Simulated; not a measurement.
# Se4Sn2S10, r2SCAN: a self-consistent calculation at fixed positions

Program: an electronic-structure code (development build), plane waves with its own PAW datasets. The cell is a known structure type with other elements put in, then strained and with its atoms displaced. It was generated, and needn't be a real material.

## Input

Lengths are in Å, energies in eV and positions fractional. Keys for the starting density, mixing and convergence are left out.

```yaml
crystal:
  lattice:
    - [7.649121, -0.102786, -0.008822]
    - [-0.14979, 11.122957, -0.076166]
    - [-0.004351, -0.025774, 3.850213]
  atoms:
    - { symbol: Se, position: [0.472707, 0.171004, 0.496604] }
    - { symbol: Se, position: [0.54076, 0.825553, 0.497573] }
    - { symbol: Se, position: [0.967925, 0.324874, 0.504901] }
    - { symbol: Se, position: [0.036974, 0.673003, 0.490254] }
    - { symbol: Sn, position: [0.988709, 0.995494, 0.00634] }
    - { symbol: Sn, position: [0.5011, 0.498761, 0.014881] }
    - { symbol: S, position: [0.825724, 0.09817, 0.507723] }
    - { symbol: S, position: [0.173386, 0.907072, 0.488989] }
    - { symbol: S, position: [0.32967, 0.413627, 0.495976] }
    - { symbol: S, position: [0.669503, 0.588489, 0.514301] }
    - { symbol: S, position: [0.172985, 0.193163, 0.996238] }
    - { symbol: S, position: [0.816186, 0.806243, 0.988673] }
    - { symbol: S, position: [0.683237, 0.310449, 0.983662] }
    - { symbol: S, position: [0.326793, 0.697721, 0.99092] }
    - { symbol: S, position: [0.4942, 0.99974, 0.0056] }
    - { symbol: S, position: [0.006494, 0.495829, 0.998689] }
kpoints:
  mp_grid: { grid: [3, 2, 5], shift: [0.0, 0.5, 0.0] }
magnetization:
  spin_polarized: false
scf:
  occupations: { method: fermi_dirac }
  lower_state_search: "off"
hamiltonian:
  pseudopotentials: { kind: paw }
  xc: r2scan
basis:
  ecutwfc: 500
```

## Result

- Free energy: -43041.5158 eV per cell, -2690.0947 eV per atom (its zero depends on the PAW datasets)
- Energy extrapolated to zero smearing: -43041.3859 eV per cell
- Valence electrons: 152
- k-points at the start of the run: 15
- Spin: not polarised

Electrons near each atom are the smooth valence density's integral over a sphere (radii in Å: Se 1.40, Sn 1.40, S 1.32). The spheres may overlap, only waves up to 11 Å⁻¹ are summed, and the values aren't ionic charges.

| Atom | Electrons |
|---|---|
| Se 1 | 14.54 |
| Se 2 | 14.56 |
| Se 3 | 14.56 |
| Se 4 | 14.55 |
| Sn 5 | 12.24 |
| Sn 6 | 12.30 |
| S 7 | 5.24 |
| S 8 | 5.21 |
| S 9 | 5.29 |
| S 10 | 5.28 |
| S 11 | 5.07 |
| S 12 | 5.13 |
| S 13 | 5.09 |
| S 14 | 5.06 |
| S 15 | 5.02 |
| S 16 | 5.03 |

Long-wave Fourier components of the smooth valence density, as its integral over the cell times exp(-iG·r), in electrons:

| h k l | d, Å | Re | Im |
|---|---|---|---|
| 0 1 0 | 11.119 | -0.08 | 0.21 |
| 1 0 0 | 7.647 | -0.28 | 1.62 |
| 1 -1 0 | 6.381 | -1.59 | 1.69 |
| 1 1 0 | 6.223 | -0.65 | 0.81 |
| 0 2 0 | 5.560 | -6.06 | 0.69 |
| 1 -2 0 | 4.556 | 4.73 | -1.15 |
| 1 2 0 | 4.440 | -6.38 | 0.54 |
| 0 0 1 | 3.850 | -22.8 | -1.15 |
| 2 0 0 | 3.824 | 53.7 | -1.45 |
| 0 3 0 | 3.706 | -1.19 | -0.39 |
| 0 1 -1 | 3.653 | -0.82 | 0.19 |
| 2 -1 0 | 3.646 | -13.8 | 2.24 |
| 0 1 1 | 3.623 | 1.02 | 0.18 |
| 2 1 0 | 3.586 | 13.7 | 0.54 |

This state isn't known to be the ground state.
